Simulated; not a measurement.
# Er2S4Tl2, r2SCAN: a self-consistent calculation at fixed positions

Program: an electronic-structure code (development build), plane waves with its own PAW datasets. The cell matches entry 1537499 of the Crystallography Open Database, at 1.022 times its volume per atom.

## Input

Lengths are in Å, energies in eV and positions fractional. Keys for the starting density, mixing and convergence are left out.

```yaml
crystal:
  lattice:
    - [1.99477165, -1.15168846, 15.09175722]
    - [-1.99477165, 1.15167839, 7.54587861]
    - [1.99477165, 3.45504524, 0.0]
  atoms:
    - { symbol: Er, position: [0.0, 0.0, 0.0], spin: 3.0 }
    - { symbol: Er, position: [0.5, 0.0, 0.5], spin: -3.0 }
    - { symbol: S, position: [0.264, 0.264, 0.0], spin: 0.0 }
    - { symbol: S, position: [0.764, 0.264, 0.5], spin: 0.0 }
    - { symbol: S, position: [0.236, 0.736, 0.5], spin: 0.0 }
    - { symbol: S, position: [0.736, 0.736, 0.0], spin: 0.0 }
    - { symbol: Tl, position: [0.0, 0.5, 0.5], spin: 0.0 }
    - { symbol: Tl, position: [0.5, 0.5, 0.0], spin: 0.0 }
kpoints:
  mp_grid: { grid: [3, 5, 5], shift: [0.0, 0.5, 0.5] }
magnetization:
  spin_polarized: true
scf:
  occupations: { method: fermi_dirac }
hamiltonian:
  pseudopotentials: { kind: paw }
  xc: r2scan
basis:
  ecutwfc: 500
```

## Result

- Free energy: -50753.1376 eV per cell, -6344.1422 eV per atom (its zero depends on the PAW datasets)
- Energy extrapolated to zero smearing: -50753.1304 eV per cell
- Valence electrons: 94
- k-points at the start of the run: 24
- Spin: collinear
- Total spin moment of the cell: about 0.0 μB

Electrons near each atom are the smooth valence density's integral over a sphere (radii in Å: Er 1.40, S 1.32, Tl 1.40). The spheres may overlap, only waves up to 11 Å⁻¹ are summed, and the values aren't ionic charges. The spin moments are the program's own, from other spheres that don't overlap.

| Atom | Electrons | Spin moment, μB |
|---|---|---|
| Er 1 | 19.71 | 2.94 |
| Er 2 | 19.71 | -2.94 |
| S 3 | 5.36 | 0.00 |
| S 4 | 5.36 | 0.00 |
| S 5 | 5.36 | 0.00 |
| S 6 | 5.36 | 0.00 |
| Tl 7 | 11.16 | 0.00 |
| Tl 8 | 11.16 | 0.00 |

Long-wave Fourier components of the smooth valence density, as its integral over the cell times exp(-iG·r), in electrons:

| h k l | d, Å | Re | Im |
|---|---|---|---|
| 2 1 0 | 7.546 | 22.8 | 0.00 |
| 4 2 0 | 3.773 | 36.8 | 0.00 |
| 0 1 0 | 3.416 | 14.0 | 0.00 |
| 1 0 1 | 3.416 | 14.0 | 0.00 |
| 1 0 -1 | 3.416 | 14.0 | 0.00 |
| 2 0 0 | 3.304 | 33.3 | 0.00 |
| 1 1 1 | 3.304 | 33.3 | 0.00 |
| 1 1 -1 | 3.304 | 33.3 | 0.00 |
| 3 1 -1 | 2.949 | 51.8 | 0.00 |
| 3 1 1 | 2.949 | 51.8 | 0.00 |
| 2 2 0 | 2.949 | 51.8 | 0.00 |
| 4 1 0 | 2.747 | 10.5 | 0.00 |
| 3 2 -1 | 2.747 | 10.5 | 0.00 |
| 3 2 1 | 2.747 | 10.5 | 0.00 |

This state isn't known to be the ground state. An open f shell has many self-consistent states, and a run often ends in a higher one.
